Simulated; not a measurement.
# Li2K2Se2, r2SCAN: a self-consistent calculation at fixed positions

Program: an electronic-structure code (development build), plane waves with its own PAW datasets. The cell matches entry 7222979 of the Crystallography Open Database, at 0.983 times its volume per atom.

## Input

Lengths are in Å, energies in eV and positions fractional. Keys for the starting density, mixing and convergence are left out.

```yaml
crystal:
  lattice:
    - [4.49093425, 0.0, 0.0]
    - [0.0, 4.49093425, 0.0]
    - [0.0, 0.0, 7.19921516]
  atoms:
    - { symbol: Li, position: [0.75, 0.25, 0.0] }
    - { symbol: Li, position: [0.25, 0.75, 0.0] }
    - { symbol: K, position: [0.25, 0.25, 0.6453] }
    - { symbol: K, position: [0.75, 0.75, 0.3547] }
    - { symbol: Se, position: [0.25, 0.25, 0.1996] }
    - { symbol: Se, position: [0.75, 0.75, 0.8004] }
kpoints:
  mp_grid: { grid: [4, 4, 3], shift: [0.0, 0.0, 0.0] }
magnetization:
  spin_polarized: false
scf:
  occupations: { method: tetrahedron }
  lower_state_search: "off"
hamiltonian:
  pseudopotentials: { kind: paw }
  xc: r2scan
basis:
  ecutwfc: 500
```

## Result

- Free energy: -14459.9027 eV per cell, -2409.9838 eV per atom (its zero depends on the PAW datasets)
- Valence electrons: 56
- k-points at the start of the run: 12
- Spin: not polarised

Electrons near each atom are the smooth valence density's integral over a sphere (radii in Å: Li 1.40, K 1.40, Se 1.40). The spheres may overlap, only waves up to 11 Å⁻¹ are summed, and the values aren't ionic charges.

| Atom | Electrons |
|---|---|
| Li 1 | 2.69 |
| Li 2 | 2.69 |
| K 3 | 7.84 |
| K 4 | 7.84 |
| Se 5 | 15.13 |
| Se 6 | 15.13 |

Long-wave Fourier components of the smooth valence density, as the integral over the cell of the density times exp(-iG·r), in electrons:

| h k l | d, Å | Re | Im |
|---|---|---|---|
| 0 0 1 | 7.199 | 5.05 | 0.00 |
| 0 1 1 | 3.810 | -14.4 | 0.00 |
| 0 1 -1 | 3.810 | 14.4 | 0.00 |
| 1 0 1 | 3.810 | -14.4 | 0.00 |
| 1 0 -1 | 3.810 | 14.4 | 0.00 |
| 0 0 2 | 3.600 | -18.8 | 0.00 |
| 1 1 0 | 3.176 | -29.6 | 0.00 |
| 1 -1 0 | 3.176 | 29.6 | 0.00 |
| 1 1 1 | 2.905 | 3.00 | 0.00 |
| 1 1 -1 | 2.905 | 3.00 | 0.00 |
| 1 -1 1 | 2.905 | -3.00 | 0.00 |
| 1 -1 -1 | 2.905 | -3.00 | 0.00 |
| 0 1 2 | 2.809 | -21.5 | 0.00 |
| 0 1 -2 | 2.809 | 21.5 | 0.00 |

This state isn't known to be the ground state.
